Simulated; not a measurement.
# Ca2Rh2O6, PBE: a self-consistent calculation at fixed positions

Program: an electronic-structure code (development build), plane waves with its own PAW datasets. The cell is a known structure type with other elements put in, then strained and with its atoms displaced. It was generated, and needn't be a real material.

## Input

Lengths are in Å, energies in eV and positions fractional. Keys for the starting density, mixing and convergence are left out.

```yaml
crystal:
  lattice:
    - [3.095421, -0.001906, -0.002205]
    - [1.550734, -4.910952, -0.000654]
    - [0.005186, 0.000664, -7.275369]
  atoms:
    - { symbol: Ca, position: [0.217849, 0.502279, 0.760603] }
    - { symbol: Ca, position: [0.774372, 0.472561, 0.253764] }
    - { symbol: Rh, position: [0.994311, 0.98415, 0.008451] }
    - { symbol: Rh, position: [0.950446, 0.019745, 0.506256] }
    - { symbol: O, position: [0.851665, 0.180731, 0.757923] }
    - { symbol: O, position: [0.085363, 0.858064, 0.224895] }
    - { symbol: O, position: [0.604446, 0.749461, 0.947325] }
    - { symbol: O, position: [0.373219, 0.228806, 0.443881] }
    - { symbol: O, position: [0.364864, 0.26285, 0.028775] }
    - { symbol: O, position: [0.629206, 0.731859, 0.541736] }
kpoints:
  mp_grid: { grid: [6, 4, 3], shift: [0.5, 0.0, 0.5] }
magnetization:
  spin_polarized: false
scf:
  occupations: { method: fermi_dirac }
  lower_state_search: "off"
hamiltonian:
  pseudopotentials: { kind: paw }
  xc: pbe
basis:
  ecutwfc: 420
```

## Result

- Free energy: -19844.2512 eV per cell, -1984.4251 eV per atom (its zero depends on the PAW datasets)
- Energy extrapolated to zero smearing: -19844.1239 eV per cell
- Valence electrons: 90
- k-points at the start of the run: 36
- Spin: not polarised

Electrons near each atom are the smooth valence density's integral over a sphere (radii in Å: Ca 1.40, Rh 1.40, O 0.95). The spheres may overlap, only waves up to 11 Å⁻¹ are summed, and the values aren't ionic charges.

| Atom | Electrons |
|---|---|
| Ca 1 | 8.81 |
| Ca 2 | 8.62 |
| Rh 3 | 17.35 |
| Rh 4 | 16.81 |
| O 5 | 5.70 |
| O 6 | 5.83 |
| O 7 | 5.71 |
| O 8 | 5.77 |
| O 9 | 5.67 |
| O 10 | 5.63 |

Long-wave Fourier components of the smooth valence density, as its integral over the cell times exp(-iG·r), in electrons:

| h k l | d, Å | Re | Im |
|---|---|---|---|
| 0 0 1 | 7.275 | 1.68 | 0.25 |
| 0 1 0 | 4.910 | 17.6 | -2.23 |
| 0 1 -1 | 4.070 | -1.94 | 4.52 |
| 0 1 1 | 4.069 | 1.55 | 1.26 |
| 0 0 2 | 3.638 | 17.8 | -0.06 |
| 1 1 0 | 2.953 | 15.9 | 2.80 |
| 1 0 0 | 2.951 | 16.1 | 4.32 |
| 0 1 -2 | 2.923 | 24.2 | 3.98 |
| 0 1 2 | 2.923 | 28.7 | -1.59 |
| 1 1 1 | 2.738 | -3.45 | -0.08 |
| 1 0 1 | 2.736 | 2.26 | -5.38 |
| 1 1 -1 | 2.735 | 5.96 | 1.59 |
| 1 0 -1 | 2.733 | -0.62 | -2.84 |
| 0 2 0 | 2.455 | 7.60 | 0.54 |

This state isn't known to be the ground state.
